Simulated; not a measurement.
# Ge4Zr4Pt4, a composed functional: a self-consistent calculation at fixed positions

Program: an electronic-structure code (development build), plane waves with its own PAW datasets. The cell is a known structure type with other elements put in, then strained and with its atoms displaced. It was generated, and needn't be a real material.

## Input

Lengths are in Å, energies in eV and positions fractional. Keys for the starting density, mixing and convergence are left out.

```yaml
crystal:
  lattice:
    - [6.379774, 0.049006, 0.019659]
    - [0.030846, 3.970394, -0.003243]
    - [0.022705, -0.005951, 7.20376]
  atoms:
    - { symbol: Ge, position: [0.26214, 0.254921, 0.103574] }
    - { symbol: Ge, position: [0.248811, 0.757934, 0.614987] }
    - { symbol: Ge, position: [0.750983, 0.260444, 0.400522] }
    - { symbol: Ge, position: [0.737032, 0.743789, 0.886866] }
    - { symbol: Zr, position: [0.510699, 0.269636, 0.70233] }
    - { symbol: Zr, position: [0.98872, 0.760702, 0.192988] }
    - { symbol: Zr, position: [0.017911, 0.271636, 0.787779] }
    - { symbol: Zr, position: [0.47472, 0.758307, 0.303265] }
    - { symbol: Pt, position: [0.661004, 0.251488, 0.07064] }
    - { symbol: Pt, position: [0.853179, 0.761327, 0.565203] }
    - { symbol: Pt, position: [0.143119, 0.250855, 0.433261] }
    - { symbol: Pt, position: [0.349136, 0.733727, 0.934091] }
kpoints:
  mp_grid: { grid: [3, 5, 3], shift: [0.0, 0.5, 0.0] }
magnetization:
  spin_polarized: false
scf:
  occupations: { method: fermi_dirac }
  lower_state_search: "off"
hamiltonian:
  pseudopotentials: { kind: paw }
  xc: { exchange: r2scan, correlation: pbe }
basis:
  ecutwfc: 500
```

## Result

- Free energy: -84136.6823 eV per cell, -7011.3902 eV per atom (its zero depends on the PAW datasets)
- Energy extrapolated to zero smearing: -84136.6276 eV per cell
- Valence electrons: 176
- k-points at the start of the run: 23
- Spin: not polarised

Electrons near each atom are the smooth valence density's integral over a sphere (radii in Å: Ge 1.40, Zr 1.40, Pt 1.40). The spheres may overlap, only waves up to 11 Å⁻¹ are summed, and the values aren't ionic charges.

| Atom | Electrons |
|---|---|
| Ge 1 | 13.86 |
| Ge 2 | 13.88 |
| Ge 3 | 13.84 |
| Ge 4 | 13.84 |
| Zr 5 | 10.31 |
| Zr 6 | 10.18 |
| Zr 7 | 10.28 |
| Zr 8 | 10.20 |
| Pt 9 | 17.49 |
| Pt 10 | 17.55 |
| Pt 11 | 17.52 |
| Pt 12 | 17.60 |

Long-wave Fourier components of the smooth valence density, as the integral over the cell of the density times exp(-iG·r), in electrons:

| h k l | d, Å | Re | Im |
|---|---|---|---|
| 0 0 1 | 7.204 | -0.69 | 1.50 |
| 1 0 0 | 6.379 | 0.01 | -0.53 |
| 1 0 1 | 4.791 | -21.7 | -1.06 |
| 1 0 -1 | 4.761 | -22.4 | -0.54 |
| 0 1 0 | 3.970 | -2.68 | -0.03 |
| 0 0 2 | 3.602 | 19.3 | -1.58 |
| 0 1 -1 | 3.479 | 17.8 | 2.83 |
| 0 1 1 | 3.474 | -22.5 | -1.09 |
| 1 1 0 | 3.394 | 2.62 | -0.40 |
| 1 -1 0 | 3.348 | 0.08 | 1.16 |
| 2 0 0 | 3.190 | -29.6 | 0.90 |
| 1 0 2 | 3.145 | -9.29 | -0.07 |
| 1 0 -2 | 3.128 | 10.5 | 3.12 |
| 1 1 1 | 3.073 | 1.92 | 0.93 |

This state isn't known to be the ground state.
